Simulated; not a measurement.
# Sb2Te2U2, PBEsol: a self-consistent calculation at fixed positions

Program: an electronic-structure code (development build), plane waves with its own PAW datasets. The cell matches entry 1537528 of the Crystallography Open Database, at 1.007 times its volume per atom.

## Input

Lengths are in Å, energies in eV and positions fractional. Keys for the starting density, mixing and convergence are left out.

```yaml
crystal:
  lattice:
    - [4.328662, 0.0, 0.0]
    - [0.0, 4.328662, 0.0]
    - [0.0, 0.0, 9.078313]
  atoms:
    - { symbol: Sb, position: [0.0, 0.0, 0.0] }
    - { symbol: Sb, position: [0.5, 0.5, 0.0] }
    - { symbol: Te, position: [0.0, 0.5, 0.6289] }
    - { symbol: Te, position: [0.5, 0.0, 0.3711] }
    - { symbol: U, position: [0.0, 0.5, 0.2685] }
    - { symbol: U, position: [0.5, 0.0, 0.7315] }
kpoints:
  mp_grid: { grid: [4, 4, 2], shift: [0.0, 0.0, 0.5] }
magnetization:
  spin_polarized: false
scf:
  occupations: { method: gaussian, width: 0.1636 }
  lower_state_search: "off"
hamiltonian:
  pseudopotentials: { kind: paw }
  xc: pbesol
basis:
  ecutwfc: 420
```

## Result

- Free energy: -54433.3154 eV per cell, -9072.2192 eV per atom (its zero depends on the PAW datasets)
- Energy extrapolated to zero smearing: -54433.1200 eV per cell
- Valence electrons: 90
- k-points at the start of the run: 6
- Spin: not polarised

Electrons near each atom are the smooth valence density's integral over a sphere (radii in Å: Sb 1.40, Te 1.40, U 1.40). The spheres may overlap, only waves up to 11 Å⁻¹ are summed, and the values aren't ionic charges.

| Atom | Electrons |
|---|---|
| Sb 1 | 13.18 |
| Sb 2 | 13.18 |
| Te 3 | 14.19 |
| Te 4 | 14.19 |
| U 5 | 10.82 |
| U 6 | 10.82 |

Long-wave Fourier components of the smooth valence density, as the integral over the cell of the density times exp(-iG·r), in electrons:

| h k l | d, Å | Re | Im |
|---|---|---|---|
| 0 0 1 | 9.078 | 4.52 | 0.00 |
| 0 0 2 | 4.539 | 4.46 | 0.00 |
| 0 1 1 | 3.907 | 0.00 | -1.13 |
| 0 1 -1 | 3.907 | 0.00 | 1.13 |
| 1 0 1 | 3.907 | 0.00 | 1.13 |
| 1 0 -1 | 3.907 | 0.00 | -1.13 |
| 0 1 2 | 3.133 | 0.00 | 16.9 |
| 0 1 -2 | 3.133 | 0.00 | -16.9 |
| 1 0 2 | 3.133 | 0.00 | -16.9 |
| 1 0 -2 | 3.133 | 0.00 | 16.9 |
| 1 1 0 | 3.061 | -12.2 | 0.00 |
| 1 -1 0 | 3.061 | -12.2 | 0.00 |
| 0 0 3 | 3.026 | 35.7 | 0.00 |
| 1 1 1 | 2.900 | 31.0 | 0.00 |

This state isn't known to be the ground state.
